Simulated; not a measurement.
# Ta4I4, a composed functional: a self-consistent calculation at fixed positions

Program: an electronic-structure code (development build), plane waves with its own PAW datasets. The cell is disordered. It was generated, and needn't be a real material.

## Input

Lengths are in Å, energies in eV and positions fractional. Keys for the starting density, mixing and convergence are left out.

```yaml
crystal:
  lattice:
    - [5.73381, 0.432442, 0.674857]
    - [0.528636, 6.328427, -0.650877]
    - [-0.188809, 0.875198, 7.281086]
  atoms:
    - { symbol: Ta, position: [0.80154, 0.453472, 0.66636] }
    - { symbol: Ta, position: [0.34723, 0.670469, 0.424783] }
    - { symbol: Ta, position: [0.345176, 0.162303, 0.662692] }
    - { symbol: Ta, position: [0.538712, 0.304483, 0.082203] }
    - { symbol: I, position: [0.882383, 0.942555, 0.625966] }
    - { symbol: I, position: [0.881347, 0.612335, 0.230971] }
    - { symbol: I, position: [0.069185, 0.049831, 0.074035] }
    - { symbol: I, position: [0.557269, 0.816958, 0.955678] }
kpoints:
  mp_grid: { grid: [3, 3, 3], shift: [0.0, 0.5, 0.0] }
magnetization:
  spin_polarized: false
scf:
  occupations: { method: gaussian, width: 0.0803 }
  lower_state_search: "off"
hamiltonian:
  pseudopotentials: { kind: paw }
  xc: { exchange: r2scan, correlation: pbe }
basis:
  ecutwfc: 500
```

## Result

- Free energy: -69863.6349 eV per cell, -8732.9544 eV per atom (its zero depends on the PAW datasets)
- Energy extrapolated to zero smearing: -69863.6259 eV per cell
- Valence electrons: 120
- k-points at the start of the run: 14
- Spin: not polarised

Electrons near each atom are the smooth valence density's integral over a sphere (radii in Å: Ta 1.40, I 1.40). The spheres may overlap, only waves up to 11 Å⁻¹ are summed, and the values aren't ionic charges.

| Atom | Electrons |
|---|---|
| Ta 1 | 10.58 |
| Ta 2 | 10.56 |
| Ta 3 | 10.57 |
| Ta 4 | 10.59 |
| I 5 | 15.07 |
| I 6 | 15.07 |
| I 7 | 15.06 |
| I 8 | 15.11 |

Long-wave Fourier components of the smooth valence density, as its integral over the cell times exp(-iG·r), in electrons:

| h k l | d, Å | Re | Im |
|---|---|---|---|
| 0 0 1 | 7.300 | 7.61 | 1.78 |
| 0 1 0 | 6.317 | 9.10 | 10.6 |
| 1 0 0 | 5.702 | 2.10 | 13.6 |
| 0 1 1 | 4.778 | 18.8 | 11.1 |
| 0 1 -1 | 4.775 | 1.20 | -18.6 |
| 1 0 1 | 4.723 | -13.4 | -3.97 |
| 1 1 0 | 4.571 | -1.88 | -9.19 |
| 1 0 -1 | 4.294 | -3.88 | 9.06 |
| 1 1 1 | 4.020 | -4.15 | -16.5 |
| 1 -1 0 | 3.959 | 17.3 | -12.1 |
| 1 1 -1 | 3.743 | -4.34 | -9.14 |
| 0 0 2 | 3.650 | 6.58 | -31.6 |
| 1 -1 1 | 3.583 | -1.34 | 2.87 |
| 1 -1 -1 | 3.386 | 12.9 | -3.97 |

This state isn't known to be the ground state.
